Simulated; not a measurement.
# Na4Hg4, PBE: a self-consistent calculation at fixed positions

Program: an electronic-structure code (development build), plane waves with its own PAW datasets. The cell is disordered. It was generated, and needn't be a real material.

## Input

Lengths are in Å, energies in eV and positions fractional. Keys for the starting density, mixing and convergence are left out.

```yaml
crystal:
  lattice:
    - [5.690116, 1.350032, -0.582878]
    - [-0.19567, 5.588509, 0.75218]
    - [-0.775632, -0.186149, 6.678603]
  atoms:
    - { symbol: Na, position: [0.007325, 0.118053, 0.797566] }
    - { symbol: Na, position: [0.520888, 0.41431, 0.489371] }
    - { symbol: Hg, position: [0.402488, 0.913374, 0.606861] }
    - { symbol: Hg, position: [0.538965, 0.195124, 0.922185] }
    - { symbol: Hg, position: [0.4006, 0.772669, 0.103033] }
    - { symbol: Hg, position: [0.106, 0.190027, 0.242725] }
    - { symbol: Na, position: [0.818648, 0.860257, 0.409047] }
    - { symbol: Na, position: [0.828996, 0.632261, 0.934438] }
kpoints:
  mp_grid: { grid: [3, 4, 3], shift: [0.5, 0.0, 0.5] }
magnetization:
  spin_polarized: false
scf:
  occupations: { method: fermi_dirac, width: 0.0133 }
  lower_state_search: "off"
hamiltonian:
  pseudopotentials: { kind: paw }
  xc: pbe
basis:
  ecutwfc: 420
```

## Result

- Free energy: -61199.9859 eV per cell, -7649.9982 eV per atom (its zero depends on the PAW datasets)
- Energy extrapolated to zero smearing: -61199.9845 eV per cell
- Valence electrons: 116
- k-points at the start of the run: 19
- Spin: not polarised

Electrons near each atom are the smooth valence density's integral over a sphere (radii in Å: Na 1.40, Hg 1.40). The spheres may overlap, only waves up to 11 Å⁻¹ are summed, and the values aren't ionic charges.

| Atom | Electrons |
|---|---|
| Na 1 | 8.36 |
| Na 2 | 8.32 |
| Hg 3 | 18.64 |
| Hg 4 | 18.59 |
| Hg 5 | 18.59 |
| Hg 6 | 18.58 |
| Na 7 | 8.30 |
| Na 8 | 8.31 |

Long-wave Fourier components of the smooth valence density, as its integral over the cell times exp(-iG·r), in electrons:

| h k l | d, Å | Re | Im |
|---|---|---|---|
| 0 0 1 | 6.488 | 11.8 | -3.03 |
| 1 0 0 | 5.609 | -24.2 | -11.6 |
| 0 1 0 | 5.483 | 28.0 | -3.70 |
| 1 0 -1 | 4.864 | 7.43 | 15.3 |
| 0 1 1 | 4.548 | -2.41 | -0.34 |
| 1 1 0 | 4.413 | -3.41 | -25.4 |
| 0 1 -1 | 3.902 | -6.37 | -9.55 |
| 1 0 1 | 3.812 | -11.6 | -9.75 |
| 1 1 -1 | 3.766 | 10.9 | 1.94 |
| 1 -1 0 | 3.564 | 0.53 | 0.02 |
| 1 1 1 | 3.542 | -11.0 | -0.15 |
| 1 -1 -1 | 3.523 | -29.0 | 13.5 |
| 0 0 2 | 3.244 | 9.37 | 0.08 |
| 1 0 -2 | 3.158 | -3.49 | -3.20 |

This state isn't known to be the ground state.
